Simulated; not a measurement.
# La9H18, a composed functional: a self-consistent calculation at fixed positions

Program: an electronic-structure code (development build), plane waves with its own PAW datasets. The cell is a slab in vacuum. It was generated, and needn't be a real material.

## Input

Lengths are in Å, energies in eV and positions fractional. Keys for the starting density, mixing and convergence are left out.

```yaml
crystal:
  lattice:
    - [3.820599, 0.0, 0.0]
    - [-0.377971, -3.902099, 0.0]
    - [0.0, 0.0, 41.50365549]
  atoms:
    - { symbol: La, position: [0.371149, 0.354873, 0.24011487] }
    - { symbol: La, position: [0.912737, 0.841379, 0.31076193] }
    - { symbol: La, position: [0.40769, 0.336356, 0.38051644] }
    - { symbol: La, position: [0.929025, 0.788017, 0.44940853] }
    - { symbol: La, position: [0.438772, 0.281838, 0.5180295] }
    - { symbol: La, position: [0.958899, 0.747547, 0.58677011] }
    - { symbol: La, position: [0.465749, 0.23159, 0.65830454] }
    - { symbol: La, position: [0.952639, 0.695303, 0.72632389] }
    - { symbol: La, position: [0.477905, 0.187612, 0.79519876] }
    - { symbol: H, position: [0.877634, 0.383346, 0.20560599] }
    - { symbol: H, position: [0.405336, 0.856124, 0.27449808] }
    - { symbol: H, position: [0.910302, 0.323909, 0.34593698] }
    - { symbol: H, position: [0.424531, 0.809641, 0.41355782] }
    - { symbol: H, position: [0.931184, 0.290077, 0.48427976] }
    - { symbol: H, position: [0.43231, 0.746711, 0.55095813] }
    - { symbol: H, position: [0.970724, 0.236992, 0.62192967] }
    - { symbol: H, position: [0.474787, 0.709297, 0.69073483] }
    - { symbol: H, position: [0.97254, 0.17773, 0.76290705] }
    - { symbol: H, position: [0.379628, 0.869781, 0.20480124] }
    - { symbol: H, position: [0.897098, 0.344155, 0.27586315] }
    - { symbol: H, position: [0.414383, 0.834719, 0.3453431] }
    - { symbol: H, position: [0.93701, 0.292279, 0.41400194] }
    - { symbol: H, position: [0.436907, 0.783876, 0.48367641] }
    - { symbol: H, position: [0.957798, 0.283009, 0.55254612] }
    - { symbol: H, position: [0.462937, 0.74874, 0.62285234] }
    - { symbol: H, position: [0.9741, 0.22182, 0.69196391] }
    - { symbol: H, position: [0.487689, 0.69852, 0.75829973] }
kpoints:
  mp_grid: { grid: [5, 5, 1], shift: [0.5, 0.5, 0.0] }
magnetization:
  spin_polarized: false
scf:
  occupations: { method: methfessel_paxton, width: 0.1471 }
  lower_state_search: "off"
hamiltonian:
  pseudopotentials: { kind: paw }
  xc: { exchange: { slater: 0.42, rpw86: 0.58 }, correlation: pbe }
efield:
  axis: 3
  dipole_correction: true
basis:
  ecutwfc: 420
```

## Result

- Free energy: -55939.2342 eV per cell, -2071.8235 eV per atom (its zero depends on the PAW datasets)
- Energy extrapolated to zero smearing: -55939.2358 eV per cell
- Valence electrons: 117
- k-points at the start of the run: 13
- Spin: not polarised

Electrons near each atom are the smooth valence density's integral over a sphere (radii in Å: La 1.40, H 0.66). The spheres may overlap, only waves up to 11 Å⁻¹ are summed, and the values aren't ionic charges.

| Atom | Electrons |
|---|---|
| La 1 | 8.17 |
| La 2 | 8.19 |
| La 3 | 8.21 |
| La 4 | 8.20 |
| La 5 | 8.22 |
| La 6 | 8.19 |
| La 7 | 8.20 |
| La 8 | 8.21 |
| La 9 | 8.15 |
| H 10 | 0.59 |
| H 11 | 0.67 |
| H 12 | 0.67 |
| H 13 | 0.67 |
| H 14 | 0.67 |
| H 15 | 0.67 |
| H 16 | 0.66 |
| H 17 | 0.67 |
| H 18 | 0.66 |
| H 19 | 0.58 |
| H 20 | 0.67 |
| H 21 | 0.67 |
| H 22 | 0.67 |
| H 23 | 0.67 |
| H 24 | 0.67 |
| H 25 | 0.66 |
| H 26 | 0.67 |
| H 27 | 0.67 |

Long-wave Fourier components of the smooth valence density, as its integral over the cell times exp(-iG·r), in electrons:

| h k l | d, Å | Re | Im |
|---|---|---|---|
| 0 0 1 | 41.504 | -55.0 | 4.57 |
| 0 0 2 | 20.752 | -20.4 | 3.28 |
| 0 0 3 | 13.835 | 6.99 | -2.53 |
| 0 0 4 | 10.376 | 14.4 | -3.95 |
| 0 0 5 | 8.301 | 3.75 | -1.06 |
| 0 0 6 | 6.917 | -5.95 | 2.25 |
| 0 0 7 | 5.929 | -6.60 | 4.42 |
| 0 0 8 | 5.188 | -0.47 | -0.22 |
| 0 0 9 | 4.612 | 5.36 | -4.42 |
| 0 0 10 | 4.150 | 3.37 | -2.79 |
| 0 1 0 | 3.902 | -2.39 | -4.35 |
| 0 1 1 | 3.885 | 1.64 | 0.52 |
| 0 1 -1 | 3.885 | 1.04 | -4.76 |
| 0 1 2 | 3.835 | 1.28 | 5.82 |

This state isn't known to be the ground state.
